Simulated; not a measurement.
# N2Nb2Cr2, B3LYP: a self-consistent calculation at fixed positions

Program: an electronic-structure code (development build), plane waves with its own PAW datasets. The cell matches entry 1528599 of the Crystallography Open Database, at 0.961 times its volume per atom.

## Input

Lengths are in Å, energies in eV and positions fractional. Keys for the starting density, mixing and convergence are left out.

```yaml
crystal:
  lattice:
    - [2.99739919, 0.0, 0.0]
    - [0.0, 2.99739919, 0.0]
    - [0.0, 0.0, 7.29462542]
  atoms:
    - { symbol: "N", position: [0.0, 0.5, 0.35] }
    - { symbol: "N", position: [0.5, 0.0, 0.65] }
    - { symbol: Nb, position: [0.0, 0.5, 0.669], spin: 1.0 }
    - { symbol: Nb, position: [0.5, 0.0, 0.331], spin: -1.0 }
    - { symbol: Cr, position: [0.0, 0.5, 0.088], spin: 3.0 }
    - { symbol: Cr, position: [0.5, 0.0, 0.912], spin: -3.0 }
kpoints:
  mp_grid: { grid: [6, 6, 3], shift: [0, 0, 0] }
magnetization:
  spin_polarized: true
scf:
  occupations: { method: gaussian, width: 0.2052 }
hamiltonian:
  pseudopotentials: { kind: paw }
  xc: b3lyp
basis:
  ecutwfc: 420
```

## Result

- Free energy: -16667.1654 eV per cell, -2777.8609 eV per atom (its zero depends on the PAW datasets)
- Energy extrapolated to zero smearing: -16667.1578 eV per cell
- Valence electrons: 64
- k-points at the start of the run: 20
- Spin: collinear
- Total spin moment of the cell: about 0.0 μB

Electrons near each atom are the smooth valence density's integral over a sphere (radii in Å: N 1.02, Nb 1.40, Cr 1.40). The spheres may overlap, only waves up to 11 Å⁻¹ are summed, and the values aren't ionic charges. The spin moments are the program's own, from other spheres that don't overlap.

| Atom | Electrons | Spin moment, μB |
|---|---|---|
| N 1 | 5.28 | 0.02 |
| N 2 | 5.28 | -0.02 |
| Nb 3 | 11.84 | 0.23 |
| Nb 4 | 11.84 | -0.23 |
| Cr 5 | 14.07 | 1.60 |
| Cr 6 | 14.07 | -1.60 |

Long-wave Fourier components of the smooth valence density, as its integral over the cell times exp(-iG·r), in electrons:

| h k l | d, Å | Re | Im |
|---|---|---|---|
| 0 0 1 | 7.295 | 5.48 | 0.00 |
| 0 0 2 | 3.647 | -1.53 | 0.00 |
| 0 1 1 | 2.772 | 0.00 | 3.71 |
| 0 1 -1 | 2.772 | 0.00 | -3.71 |
| 1 0 1 | 2.772 | 0.00 | -3.71 |
| 1 0 -1 | 2.772 | 0.00 | 3.71 |
| 0 0 3 | 2.432 | 14.2 | 0.00 |
| 0 1 2 | 2.316 | 0.00 | 16.7 |
| 0 1 -2 | 2.316 | 0.00 | -16.7 |
| 1 0 2 | 2.316 | 0.00 | -16.7 |
| 1 0 -2 | 2.316 | 0.00 | 16.7 |
| 1 1 0 | 2.119 | -26.9 | 0.00 |
| 1 -1 0 | 2.119 | -26.9 | 0.00 |
| 1 1 1 | 2.035 | -5.04 | 0.00 |

This state isn't known to be the ground state. A hybrid can settle in a wrong state on a partly filled d or f shell, so these values are doubtful.
